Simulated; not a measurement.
# Hf2Si4, r2SCAN: a self-consistent calculation at fixed positions

Program: an electronic-structure code (development build), plane waves with its own PAW datasets. The cell is a known structure type with other elements put in, at an estimated volume. It was generated, and needn't be a real material.

## Input

Lengths are in Å, energies in eV and positions fractional. Keys for the starting density, mixing and convergence are left out.

```yaml
crystal:
  lattice:
    - [0.0, 3.768962, 3.768962]
    - [3.768962, 0.0, 3.768962]
    - [3.768962, 3.768962, 0.0]
  atoms:
    - { symbol: Hf, position: [0.0, 0.0, 0.0] }
    - { symbol: Hf, position: [0.25, 0.25, 0.25] }
    - { symbol: Si, position: [0.625, 0.625, 0.625] }
    - { symbol: Si, position: [0.125, 0.625, 0.625] }
    - { symbol: Si, position: [0.625, 0.625, 0.125] }
    - { symbol: Si, position: [0.625, 0.125, 0.625] }
kpoints:
  mp_grid: { grid: [4, 4, 4], shift: [0.0, 0.0, 0.0] }
magnetization:
  spin_polarized: false
scf:
  occupations: { method: cold, width: 0.0613 }
  lower_state_search: "off"
hamiltonian:
  pseudopotentials: { kind: paw }
  xc: r2scan
basis:
  ecutwfc: 500
```

## Result

- Free energy: -34021.8171 eV per cell, -5670.3029 eV per atom (its zero depends on the PAW datasets)
- Energy extrapolated to zero smearing: -34021.8152 eV per cell
- Valence electrons: 68
- k-points at the start of the run: 8
- Spin: not polarised

Electrons near each atom are the smooth valence density's integral over a sphere (radii in Å: Hf 1.40, Si 1.40). The spheres may overlap, only waves up to 11 Å⁻¹ are summed, and the values aren't ionic charges.

| Atom | Electrons |
|---|---|
| Hf 1 | 23.83 |
| Hf 2 | 23.83 |
| Si 3 | 3.34 |
| Si 4 | 3.34 |
| Si 5 | 3.34 |
| Si 6 | 3.34 |

Long-wave Fourier components of the smooth valence density, as the integral over the cell of the density times exp(-iG·r), in electrons:

| h k l | d, Å | Re | Im |
|---|---|---|---|
| 0 0 1 | 4.352 | 17.9 | -17.9 |
| 0 1 0 | 4.352 | 17.9 | -17.9 |
| 1 0 0 | 4.352 | 17.9 | -17.9 |
| 1 1 1 | 4.352 | 17.9 | 17.9 |
| 0 1 -1 | 2.665 | 31.8 | 0.00 |
| 1 0 -1 | 2.665 | 31.8 | 0.00 |
| 1 1 2 | 2.665 | 31.8 | 0.00 |
| 1 2 1 | 2.665 | 31.8 | 0.00 |
| 1 -1 0 | 2.665 | 31.8 | 0.00 |
| 2 1 1 | 2.665 | 31.8 | 0.00 |
| 0 1 2 | 2.273 | 14.2 | 14.2 |
| 0 2 1 | 2.273 | 14.2 | 14.2 |
| 1 0 2 | 2.273 | 14.2 | 14.2 |
| 1 1 -1 | 2.273 | 14.2 | -14.2 |

This state isn't known to be the ground state.
